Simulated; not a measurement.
# Sn2Hg2K4Se8Sc, a composed functional: a self-consistent calculation at fixed positions

Program: an electronic-structure code (development build), plane waves with its own PAW datasets. The cell is a crystal's, with a point defect. It was generated, and needn't be a real material.

## Input

Lengths are in Å, energies in eV and positions fractional. Keys for the starting density, mixing and convergence are left out.

```yaml
crystal:
  lattice:
    - [-0.080421, 8.184386, 7.462303]
    - [4.09885, -3.974457, 3.547787]
    - [4.144921, 3.957282, -3.621211]
  atoms:
    - { symbol: Sn, position: [0.264885, 0.260184, 0.743416] }
    - { symbol: Sn, position: [0.749462, 0.771736, 0.284924] }
    - { symbol: Hg, position: [0.998495, 0.984563, 0.994663] }
    - { symbol: Hg, position: [0.486035, 0.545428, 0.515108] }
    - { symbol: K, position: [0.264901, 0.744938, 0.220202] }
    - { symbol: K, position: [0.758003, 0.227084, 0.724264] }
    - { symbol: K, position: [0.006927, 0.486866, 0.486224] }
    - { symbol: K, position: [0.484451, 0.988268, 0.004743] }
    - { symbol: Se, position: [0.287112, 0.284943, 0.36144] }
    - { symbol: Se, position: [0.781242, 0.765303, 0.87465] }
    - { symbol: Se, position: [0.218184, 0.873814, 0.781851] }
    - { symbol: Se, position: [0.724293, 0.416988, 0.285024] }
    - { symbol: Se, position: [0.463841, 0.451232, 0.907353] }
    - { symbol: Se, position: [0.963758, 0.956919, 0.370027] }
    - { symbol: Se, position: [0.034761, 0.392392, 0.93983] }
    - { symbol: Se, position: [0.56517, 0.891014, 0.437658] }
    - { symbol: Sc, position: [0.417913, 0.141223, 0.496711] }
kpoints:
  mp_grid: { grid: [2, 3, 3], shift: [0.0, 0.5, 0.0] }
magnetization:
  spin_polarized: false
scf:
  occupations: { method: fermi_dirac }
  lower_state_search: "off"
hamiltonian:
  pseudopotentials: { kind: paw }
  xc: { exchange: { slater: 0.35, b88: 0.65 }, correlation: pbesol }
basis:
  ecutwfc: 420
```

## Result

- Free energy: -91125.1183 eV per cell, -5360.3011 eV per atom (its zero depends on the PAW datasets)
- Energy extrapolated to zero smearing: -91125.0409 eV per cell
- Valence electrons: 243
- k-points at the start of the run: 10
- Spin: not polarised

Electrons near each atom are the smooth valence density's integral over a sphere (radii in Å: Sn 1.40, Hg 1.40, K 1.40, Se 1.40, Sc 1.40). The spheres may overlap, only waves up to 11 Å⁻¹ are summed, and the values aren't ionic charges.

| Atom | Electrons |
|---|---|
| Sn 1 | 12.45 |
| Sn 2 | 12.44 |
| Hg 3 | 18.52 |
| Hg 4 | 18.64 |
| K 5 | 7.84 |
| K 6 | 7.82 |
| K 7 | 7.82 |
| K 8 | 7.84 |
| Se 9 | 15.29 |
| Se 10 | 14.88 |
| Se 11 | 14.94 |
| Se 12 | 15.04 |
| Se 13 | 14.96 |
| Se 14 | 14.98 |
| Se 15 | 14.82 |
| Se 16 | 15.38 |
| Sc 17 | 10.37 |

Long-wave Fourier components of the smooth valence density, as its integral over the cell times exp(-iG·r), in electrons:

| h k l | d, Å | Re | Im |
|---|---|---|---|
| 1 0 0 | 11.023 | -9.54 | -4.68 |
| 0 0 1 | 6.549 | -9.29 | -1.86 |
| 0 1 0 | 6.484 | 4.01 | 2.18 |
| 1 -1 0 | 5.772 | 54.7 | -4.77 |
| 1 0 1 | 5.750 | 59.8 | 1.74 |
| 1 0 -1 | 5.518 | 13.7 | 0.66 |
| 2 0 0 | 5.511 | 11.6 | 13.9 |
| 1 1 0 | 5.423 | -4.27 | -0.84 |
| 0 1 -1 | 5.321 | -2.11 | 7.41 |
| 1 -1 1 | 4.984 | 0.64 | -5.91 |
| 1 1 -1 | 4.620 | 13.0 | -4.58 |
| 2 -1 0 | 4.355 | -7.98 | 2.83 |
| 2 0 1 | 4.318 | 2.11 | -2.98 |
| 2 0 -1 | 4.123 | 2.59 | -3.67 |

This state isn't known to be the ground state.
